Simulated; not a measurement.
# Ag6Te4Rb2, PBEsol: a self-consistent calculation at fixed positions

Program: an electronic-structure code (development build), plane waves with its own PAW datasets. The cell is strained, with displaced atoms. It was generated, and needn't be a real material.

## Input

Lengths are in Å, energies in eV and positions fractional. Keys for the starting density, mixing and convergence are left out.

```yaml
crystal:
  lattice:
    - [0.004496, 4.526592, -0.007831]
    - [8.669003, -2.254753, 0.02689]
    - [3.523252, 0.017797, -8.238668]
  atoms:
    - { symbol: Ag, position: [0.687895, 0.38922, 0.537235] }
    - { symbol: Ag, position: [0.3128, 0.613937, 0.454274] }
    - { symbol: Te, position: [0.52855, 0.041823, 0.768491] }
    - { symbol: Te, position: [0.475565, 0.960367, 0.227576] }
    - { symbol: Te, position: [0.208351, 0.408695, 0.295811] }
    - { symbol: Te, position: [0.80966, 0.592574, 0.705021] }
    - { symbol: Ag, position: [0.069103, 0.116369, 0.58947] }
    - { symbol: Ag, position: [0.937882, 0.87312, 0.406419] }
    - { symbol: Rb, position: [0.135003, 0.270158, 0.948899] }
    - { symbol: Rb, position: [0.866304, 0.728346, 0.043423] }
    - { symbol: Ag, position: [0.581169, 0.170473, 0.375795] }
    - { symbol: Ag, position: [0.412015, 0.822137, 0.630288] }
kpoints:
  mp_grid: { grid: [4, 3, 3], shift: [0.5, 0.0, 0.0] }
magnetization:
  spin_polarized: false
scf:
  occupations: { method: fermi_dirac }
  lower_state_search: "off"
hamiltonian:
  pseudopotentials: { kind: paw }
  xc: pbesol
basis:
  ecutwfc: 420
```

## Result

- Free energy: -79177.7604 eV per cell, -6598.1467 eV per atom (its zero depends on the PAW datasets)
- Energy extrapolated to zero smearing: -79177.7592 eV per cell
- Valence electrons: 196
- k-points at the start of the run: 18
- Spin: not polarised

Electrons near each atom are the smooth valence density's integral over a sphere (radii in Å: Ag 1.40, Te 1.40, Rb 1.40). The spheres may overlap, only waves up to 11 Å⁻¹ are summed, and the values aren't ionic charges.

| Atom | Electrons |
|---|---|
| Ag 1 | 18.06 |
| Ag 2 | 18.08 |
| Te 3 | 14.21 |
| Te 4 | 14.21 |
| Te 5 | 14.14 |
| Te 6 | 14.14 |
| Ag 7 | 18.12 |
| Ag 8 | 18.12 |
| Rb 9 | 7.46 |
| Rb 10 | 7.46 |
| Ag 11 | 18.10 |
| Ag 12 | 18.10 |

Long-wave Fourier components of the smooth valence density, as its integral over the cell times exp(-iG·r), in electrons:

| h k l | d, Å | Re | Im |
|---|---|---|---|
| 0 0 1 | 8.248 | -78.9 | -0.40 |
| 0 1 0 | 7.982 | 16.7 | 1.39 |
| 0 1 1 | 7.347 | -4.94 | 0.22 |
| 0 1 -1 | 4.864 | 7.82 | -0.73 |
| 0 1 2 | 4.439 | -5.28 | -2.67 |
| 1 0 0 | 4.355 | -18.6 | -1.32 |
| 1 -1 0 | 4.354 | -16.9 | -1.87 |
| 0 2 1 | 4.314 | 18.6 | 0.38 |
| 0 0 2 | 4.124 | 4.21 | 1.75 |
| 1 0 1 | 4.039 | -4.14 | 1.89 |
| 1 -1 -1 | 4.026 | -6.05 | 2.64 |
| 0 2 0 | 3.991 | 7.61 | -1.27 |
| 1 -1 1 | 3.696 | 15.7 | 0.61 |
| 1 0 -1 | 3.688 | 19.2 | -0.36 |

This state isn't known to be the ground state.
